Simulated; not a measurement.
# C2Rb2Pd, a composed functional: a self-consistent calculation at fixed positions

Program: an electronic-structure code (development build), plane waves with its own PAW datasets. The cell matches entry 1526412 of the Crystallography Open Database, at 0.973 times its volume per atom.

## Input

Lengths are in Å, energies in eV and positions fractional. Keys for the starting density, mixing and convergence are left out.

```yaml
crystal:
  lattice:
    - [2.654533, 4.597786, 0.0]
    - [-2.654533, 4.597786, 0.0]
    - [0.0, 0.0, 5.240401]
  atoms:
    - { symbol: C, position: [0.0, 0.0, 0.3809] }
    - { symbol: C, position: [0.0, 0.0, 0.6191] }
    - { symbol: Rb, position: [0.3333, 0.3334, 0.2775] }
    - { symbol: Rb, position: [0.6667, 0.6666, 0.7225] }
    - { symbol: Pd, position: [0.0, 0.0, 0.0] }
kpoints:
  mp_grid: { grid: [3, 3, 2], shift: [0, 0, 0] }
magnetization:
  spin_polarized: false
scf:
  occupations: { method: fermi_dirac }
hamiltonian:
  pseudopotentials: { kind: paw }
  xc:
    exchange: pbe
    correlation: pbe
    exx: { coeff: 0.14, omega: 0.114 }
basis:
  ecutwfc: 420
```

## Result

The hybrid ran on the mesh above. Its free energy and density were then corrected to a 4×4×4 mesh, by adding the change that a PBE run showed between the two meshes.

- Free energy: -14013.5162 eV per cell, -2802.7032 eV per atom (its zero depends on the PAW datasets)
- Valence electrons: 44
- k-points at the start of the run: 8
- Spin: not polarised

Electrons near each atom are the smooth valence density's integral over a sphere (radii in Å: C 1.06, Rb 1.40, Pd 1.40). The spheres may overlap, only waves up to 11 Å⁻¹ are summed, and the values aren't ionic charges.

| Atom | Electrons |
|---|---|
| C 1 | 4.32 |
| C 2 | 4.32 |
| Rb 3 | 7.48 |
| Rb 4 | 7.48 |
| Pd 5 | 17.62 |

Long-wave Fourier components of the smooth valence density, as its integral over the cell times exp(-iG·r), in electrons:

| h k l | d, Å | Re | Im |
|---|---|---|---|
| 0 0 1 | 5.240 | 8.26 | 0.00 |
| 0 1 0 | 4.598 | 15.3 | 0.00 |
| 1 0 0 | 4.598 | 15.4 | 0.00 |
| 1 1 0 | 4.598 | 15.4 | 0.00 |
| 0 1 1 | 3.456 | 1.38 | 0.00 |
| 0 1 -1 | 3.456 | 18.2 | 0.00 |
| 1 1 1 | 3.456 | 18.2 | 0.00 |
| 1 1 -1 | 3.456 | 1.38 | 0.00 |
| 1 0 1 | 3.456 | 1.38 | 0.00 |
| 1 0 -1 | 3.456 | 18.2 | 0.00 |
| 1 2 0 | 2.655 | 21.3 | 0.00 |
| 1 -1 0 | 2.655 | 21.3 | 0.00 |
| 2 1 0 | 2.655 | 21.3 | 0.00 |
| 0 0 2 | 2.620 | 4.30 | 0.00 |

This state isn't known to be the ground state.
